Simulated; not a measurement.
# Pb2Ni2F12, PBE: a self-consistent calculation at fixed positions

Program: an electronic-structure code (development build), plane waves with its own PAW datasets. The cell is a slab in vacuum. It was generated, and needn't be a real material.

## Input

Lengths are in Å, energies in eV and positions fractional. Keys for the starting density, mixing and convergence are left out.

```yaml
crystal:
  lattice:
    - [5.467195, 0.0, 0.0]
    - [-0.02142, -5.128602, 0.0]
    - [0.0, 0.0, 20.292762]
  atoms:
    - { symbol: Pb, position: [0.310975, 0.339618, 0.059502] }
    - { symbol: Pb, position: [0.955624, 0.780023, 0.24079] }
    - { symbol: Ni, position: [0.886674, 0.801424, 0.053813], spin: 2.0 }
    - { symbol: Ni, position: [0.479422, 0.306061, 0.231227], spin: 2.0 }
    - { symbol: F, position: [0.594237, 0.02099, 0.082585] }
    - { symbol: F, position: [0.156973, 0.523968, 0.265037] }
    - { symbol: F, position: [0.371881, 0.498869, 0.142969] }
    - { symbol: F, position: [0.971753, 0.001328, 0.338241] }
    - { symbol: F, position: [0.664308, 0.548056, 0.030918] }
    - { symbol: F, position: [0.283623, 0.012918, 0.214444] }
    - { symbol: F, position: [0.196394, 0.66013, 0.035524] }
    - { symbol: F, position: [0.754388, 0.155686, 0.213573] }
    - { symbol: F, position: [0.891298, 0.69839, 0.137056] }
    - { symbol: F, position: [0.508229, 0.222709, 0.340273] }
    - { symbol: F, position: [0.04357, 0.151511, 0.085423] }
    - { symbol: F, position: [0.596532, 0.682968, 0.274296] }
kpoints:
  mp_grid: { grid: [4, 4, 1], shift: [0.5, 0.0, 0.0] }
magnetization:
  spin_polarized: true
scf:
  occupations: { method: fermi_dirac }
hamiltonian:
  pseudopotentials: { kind: paw }
  xc: pbe
basis:
  ecutwfc: 420
```

## Result

- Free energy: -45179.5340 eV per cell, -2823.7209 eV per atom (its zero depends on the PAW datasets)
- Energy extrapolated to zero smearing: -45179.4338 eV per cell
- Valence electrons: 148
- k-points at the start of the run: 8
- Spin: collinear
- Total spin moment of the cell: about 4.3 μB

Electrons near each atom are the smooth valence density's integral over a sphere (radii in Å: Pb 1.40, Ni 1.38, F 0.96). The spheres may overlap, only waves up to 11 Å⁻¹ are summed, and the values aren't ionic charges. The spin moments are the program's own, from other spheres that don't overlap.

| Atom | Electrons | Spin moment, μB |
|---|---|---|
| Pb 1 | 12.94 | -0.02 |
| Pb 2 | 12.33 | 0.00 |
| Ni 3 | 18.17 | 1.42 |
| Ni 4 | 17.79 | 1.61 |
| F 5 | 6.64 | 0.00 |
| F 6 | 6.82 | 0.02 |
| F 7 | 6.78 | 0.03 |
| F 8 | 6.51 | 0.17 |
| F 9 | 6.71 | 0.03 |
| F 10 | 6.70 | 0.06 |
| F 11 | 6.86 | 0.01 |
| F 12 | 6.75 | 0.09 |
| F 13 | 6.75 | 0.07 |
| F 14 | 6.42 | 0.57 |
| F 15 | 6.82 | -0.02 |
| F 16 | 6.62 | 0.05 |

Long-wave Fourier components of the smooth valence density, as its integral over the cell times exp(-iG·r), in electrons:

| h k l | d, Å | Re | Im |
|---|---|---|---|
| 0 0 1 | 20.293 | 60.8 | -102 |
| 0 0 2 | 10.146 | -21.5 | -46.4 |
| 0 0 3 | 6.764 | 14.9 | -4.26 |
| 1 0 0 | 5.467 | -0.44 | 2.06 |
| 1 0 1 | 5.279 | 7.00 | 5.82 |
| 1 0 -1 | 5.279 | 6.01 | -4.51 |
| 0 1 0 | 5.129 | -3.39 | 3.50 |
| 0 0 4 | 5.073 | 29.6 | -38.4 |
| 0 1 1 | 4.972 | -11.8 | 11.5 |
| 0 1 -1 | 4.972 | -3.84 | 11.8 |
| 1 0 2 | 4.813 | 12.4 | -1.68 |
| 1 0 -2 | 4.813 | 14.3 | 6.09 |
| 0 1 2 | 4.577 | 3.52 | 18.9 |
| 0 1 -2 | 4.577 | -8.52 | 8.38 |

This state isn't known to be the ground state.
